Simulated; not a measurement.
# Na4F24P4, LDA: a self-consistent calculation at fixed positions

Program: an electronic-structure code (development build), plane waves with its own PAW datasets. The cell is strained, with displaced atoms. It was generated, and needn't be a real material.

## Input

Lengths are in Å, energies in eV and positions fractional. Keys for the starting density, mixing and convergence are left out.

```yaml
crystal:
  lattice:
    - [-7.653975, -0.02567, 0.062269]
    - [-0.062269, 0.010266, 7.542586]
    - [3.883791, 7.52095, -3.792161]
  atoms:
    - { symbol: Na, position: [0.762785, 0.759632, 0.507687] }
    - { symbol: Na, position: [0.264973, 0.233138, 0.501907] }
    - { symbol: Na, position: [0.002366, 0.519724, 0.006335] }
    - { symbol: Na, position: [0.522316, 0.007951, 0.002474] }
    - { symbol: F, position: [0.540665, 0.232136, 0.49964] }
    - { symbol: F, position: [0.041927, 0.730169, 0.483721] }
    - { symbol: F, position: [0.821348, 0.014629, 0.019885] }
    - { symbol: F, position: [0.300634, 0.511798, 0.992744] }
    - { symbol: F, position: [0.596412, 0.60953, 0.19671] }
    - { symbol: F, position: [0.087254, 0.089865, 0.198758] }
    - { symbol: F, position: [0.843646, 0.349226, 0.694747] }
    - { symbol: F, position: [0.355846, 0.853919, 0.703174] }
    - { symbol: F, position: [0.675835, 0.477878, 0.993797] }
    - { symbol: F, position: [0.211335, 0.978645, 0.991849] }
    - { symbol: F, position: [0.937073, 0.241777, 0.494041] }
    - { symbol: F, position: [0.462732, 0.766342, 0.512474] }
    - { symbol: F, position: [0.89764, 0.904625, 0.795756] }
    - { symbol: F, position: [0.39307, 0.400141, 0.814211] }
    - { symbol: F, position: [0.664717, 0.141374, 0.293088] }
    - { symbol: F, position: [0.139418, 0.640248, 0.272892] }
    - { symbol: F, position: [0.995197, 0.183148, 0.9882] }
    - { symbol: F, position: [0.510085, 0.711662, 0.009055] }
    - { symbol: F, position: [0.726587, 0.454984, 0.491766] }
    - { symbol: F, position: [0.251621, 0.963146, 0.523025] }
    - { symbol: F, position: [0.738188, 0.057616, 0.496175] }
    - { symbol: F, position: [0.259888, 0.533476, 0.500467] }
    - { symbol: F, position: [0.993163, 0.774739, 0.97635] }
    - { symbol: F, position: [0.48935, 0.288527, 0.986603] }
    - { symbol: P, position: [0.014078, 0.990113, 0.972808] }
    - { symbol: P, position: [0.518286, 0.505979, 0.023587] }
    - { symbol: P, position: [0.757803, 0.234877, 0.513878] }
    - { symbol: P, position: [0.241566, 0.735806, 0.499323] }
kpoints:
  mp_grid: { grid: [3, 3, 3], shift: [0.5, 0.0, 0.5] }
magnetization:
  spin_polarized: false
scf:
  occupations: { method: fermi_dirac }
  lower_state_search: "off"
hamiltonian:
  pseudopotentials: { kind: paw }
  xc: lda
basis:
  ecutwfc: 420
```

## Result

- Free energy: -27826.1027 eV per cell, -869.5657 eV per atom (its zero depends on the PAW datasets)
- Energy extrapolated to zero smearing: -27826.1027 eV per cell
- Valence electrons: 224
- k-points at the start of the run: 14
- Spin: not polarised

Electrons near each atom are the smooth valence density's integral over a sphere (radii in Å: Na 1.40, F 0.96, P 1.39). The spheres may overlap, only waves up to 11 Å⁻¹ are summed, and the values aren't ionic charges.

| Atom | Electrons |
|---|---|
| Na 1 | 8.40 |
| Na 2 | 8.46 |
| Na 3 | 8.55 |
| Na 4 | 8.47 |
| F 5 | 6.87 |
| F 6 | 6.94 |
| F 7 | 6.85 |
| F 8 | 6.91 |
| F 9 | 7.11 |
| F 10 | 6.80 |
| F 11 | 7.05 |
| F 12 | 6.91 |
| F 13 | 7.11 |
| F 14 | 6.94 |
| F 15 | 6.98 |
| F 16 | 6.81 |
| F 17 | 7.08 |
| F 18 | 6.94 |
| F 19 | 6.84 |
| F 20 | 6.77 |
| F 21 | 7.02 |
| F 22 | 6.88 |
| F 23 | 6.77 |
| F 24 | 6.84 |
| F 25 | 7.17 |
| F 26 | 6.87 |
| F 27 | 6.83 |
| F 28 | 6.94 |
| P 29 | 14.34 |
| P 30 | 16.27 |
| P 31 | 15.38 |
| P 32 | 12.05 |

Long-wave Fourier components of the smooth valence density, as its integral over the cell times exp(-iG·r), in electrons:

| h k l | d, Å | Re | Im |
|---|---|---|---|
| 0 0 1 | 7.513 | 1.90 | 1.60 |
| 1 0 -1 | 6.838 | -1.56 | -0.67 |
| 1 0 0 | 6.801 | -2.08 | 2.58 |
| 0 1 0 | 6.748 | 3.45 | 0.21 |
| 0 1 -1 | 6.733 | -2.73 | 1.75 |
| 1 1 -1 | 5.416 | 3.32 | 2.46 |
| 1 -1 0 | 5.328 | -1.00 | -0.82 |
| 1 1 -2 | 4.399 | 28.4 | 2.42 |
| 1 1 0 | 4.388 | 25.9 | 5.56 |
| 1 -1 -1 | 4.360 | 20.6 | -0.73 |
| 1 -1 1 | 4.332 | 26.9 | 2.12 |
| 1 0 -2 | 4.204 | -5.24 | -2.31 |
| 1 0 1 | 4.178 | 3.87 | -2.99 |
| 0 1 1 | 4.178 | -1.76 | 4.62 |

This state isn't known to be the ground state.
